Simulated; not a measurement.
# IY2, a composed functional: a self-consistent calculation at fixed positions

Program: an electronic-structure code (development build), plane waves with its own PAW datasets. The system is an isolated atom, molecule or cluster in a periodic box.

## Input

Lengths are in Å, energies in eV and positions fractional. Keys for the starting density, mixing and convergence are left out.

```yaml
crystal:
  lattice:
    - [11.975992, 0.0, 0.0]
    - [0.0, 11.975992, 0.0]
    - [0.0, 0.0, 11.975992]
  atoms:
    - { symbol: I, position: [0.5, 0.5, 0.5] }
    - { symbol: "Y", position: [0.70705635, 0.493509185, 0.646186057] }
    - { symbol: "Y", position: [0.391878102, 0.675477639, 0.647580817] }
kpoints:
  mp_grid: { grid: [1, 1, 1], shift: [0.0, 0.0, 0.0] }
magnetization:
  spin_polarized: true
scf:
  occupations: { method: fermi_dirac }
hamiltonian:
  pseudopotentials: { kind: paw }
  xc: { exchange: { slater: 0.72, b88: 0.28 }, correlation: pbesol }
basis:
  ecutwfc: 420
```

## Result

- Free energy: -14873.5941 eV per cell, -4957.8647 eV per atom (its zero depends on the PAW datasets)
- Energy extrapolated to zero smearing: -14873.5155 eV per cell
- Valence electrons: 39
- k-points at the start of the run: 1
- Spin: collinear
- Total spin moment of the cell: about 0.9 μB

Electrons near each atom are the smooth valence density's integral over a sphere (radii in Å: I 1.40, Y 1.40). The spheres may overlap, only waves up to 11 Å⁻¹ are summed, and the values aren't ionic charges. The spin moments are the program's own, from other spheres that don't overlap.

| Atom | Electrons | Spin moment, μB |
|---|---|---|
| I 1 | 15.11 | 0.01 |
| Y 2 | 8.66 | 0.22 |
| Y 3 | 8.66 | 0.22 |

Long-wave Fourier components of the smooth valence density, as its integral over the cell times exp(-iG·r), in electrons:

| h k l | d, Å | Re | Im |
|---|---|---|---|
| 0 0 1 | 11.976 | -28.8 | 16.3 |
| 0 1 0 | 11.976 | -31.3 | 8.74 |
| 1 0 0 | 11.976 | -27.2 | 3.47 |
| 0 1 1 | 8.468 | 17.7 | -16.0 |
| 0 1 -1 | 8.468 | 30.8 | 6.19 |
| 1 0 1 | 8.468 | 19.3 | -10.1 |
| 1 0 -1 | 8.468 | 24.4 | 6.08 |
| 1 1 0 | 8.468 | 27.5 | -13.1 |
| 1 -1 0 | 8.468 | 16.1 | 0.10 |
| 1 1 1 | 6.914 | -12.1 | 16.3 |
| 1 1 -1 | 6.914 | -31.6 | -1.34 |
| 1 -1 1 | 6.914 | -15.5 | 0.32 |
| 1 -1 -1 | 6.914 | -15.2 | -0.25 |
| 0 0 2 | 5.988 | 10.1 | -16.5 |

This state isn't known to be the ground state.
